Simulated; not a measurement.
# Ba2Cd2Sb4, PBE with spin-orbit coupling: a self-consistent calculation at fixed positions

Program: an electronic-structure code (development build), plane waves with its own PAW datasets. The cell is a crystal's, with a point defect. It was generated, and needn't be a real material.

## Input

Lengths are in Å, energies in eV and positions fractional. Keys for the starting density, mixing and convergence are left out.

```yaml
crystal:
  lattice:
    - [-0.032671, 4.768288, -0.091686]
    - [8.711791, -2.443999, 0.204349]
    - [2.706163, 0.114492, -6.942373]
  atoms:
    - { symbol: Ba, position: [0.143838, 0.271382, 0.412939] }
    - { symbol: Ba, position: [0.993512, 0.001909, 0.997098] }
    - { symbol: Cd, position: [0.329993, 0.662924, 0.975063] }
    - { symbol: Cd, position: [0.67373, 0.328948, 0.044462] }
    - { symbol: Sb, position: [0.193942, 0.41276, 0.803743] }
    - { symbol: Sb, position: [0.790638, 0.593565, 0.187744] }
    - { symbol: Sb, position: [0.487286, 0.991613, 0.689392] }
    - { symbol: Sb, position: [0.495209, 0.005863, 0.315046] }
kpoints:
  mp_grid: { grid: [4, 3, 3], shift: [0.5, 0.5, 0.5] }
magnetization:
  noncollinear: true
  spin_orbit: true
scf:
  occupations: { method: gaussian, width: 0.015 }
hamiltonian:
  pseudopotentials: { kind: paw_fr }
  xc: pbe
basis:
  ecutwfc: 420
```

## Result

- Free energy: -54373.4273 eV per cell, -6796.6784 eV per atom (its zero depends on the PAW datasets)
- Energy extrapolated to zero smearing: -54373.4269 eV per cell
- Valence electrons: 120
- k-points at the start of the run: 18
- Spin: spinor wavefunctions, with every site's spin moment under 0.01 μB

Electrons near each atom are the smooth valence density's integral over a sphere (radii in Å: Ba 1.40, Cd 1.40, Sb 1.40). The spheres may overlap, only waves up to 11 Å⁻¹ are summed, and the values aren't ionic charges.

| Atom | Electrons |
|---|---|
| Ba 1 | 7.38 |
| Ba 2 | 7.43 |
| Cd 3 | 18.77 |
| Cd 4 | 18.81 |
| Sb 5 | 13.10 |
| Sb 6 | 13.16 |
| Sb 7 | 13.18 |
| Sb 8 | 13.16 |

Long-wave Fourier components of the smooth valence density, as the integral over the cell of the density times exp(-iG·r), in electrons:

| h k l | d, Å | Re | Im |
|---|---|---|---|
| 0 1 0 | 8.157 | -7.17 | -8.15 |
| 0 0 1 | 6.987 | 36.2 | -5.71 |
| 0 1 1 | 6.544 | -25.8 | 7.93 |
| 1 -1 0 | 4.607 | -24.5 | 4.51 |
| 0 1 -1 | 4.580 | -26.9 | 4.18 |
| 1 0 0 | 4.542 | -22.1 | -5.08 |
| 0 2 1 | 4.215 | -25.1 | 1.82 |
| 0 2 0 | 4.079 | 15.3 | 0.35 |
| 1 0 1 | 4.062 | 22.6 | 4.79 |
| 1 -1 -1 | 3.959 | 19.9 | 0.08 |
| 1 -1 1 | 3.742 | -26.7 | -3.51 |
| 0 1 2 | 3.710 | -9.69 | 0.88 |
| 1 -2 0 | 3.632 | -4.58 | -1.00 |
| 1 0 -1 | 3.596 | -24.0 | 3.71 |

This state isn't known to be the ground state.
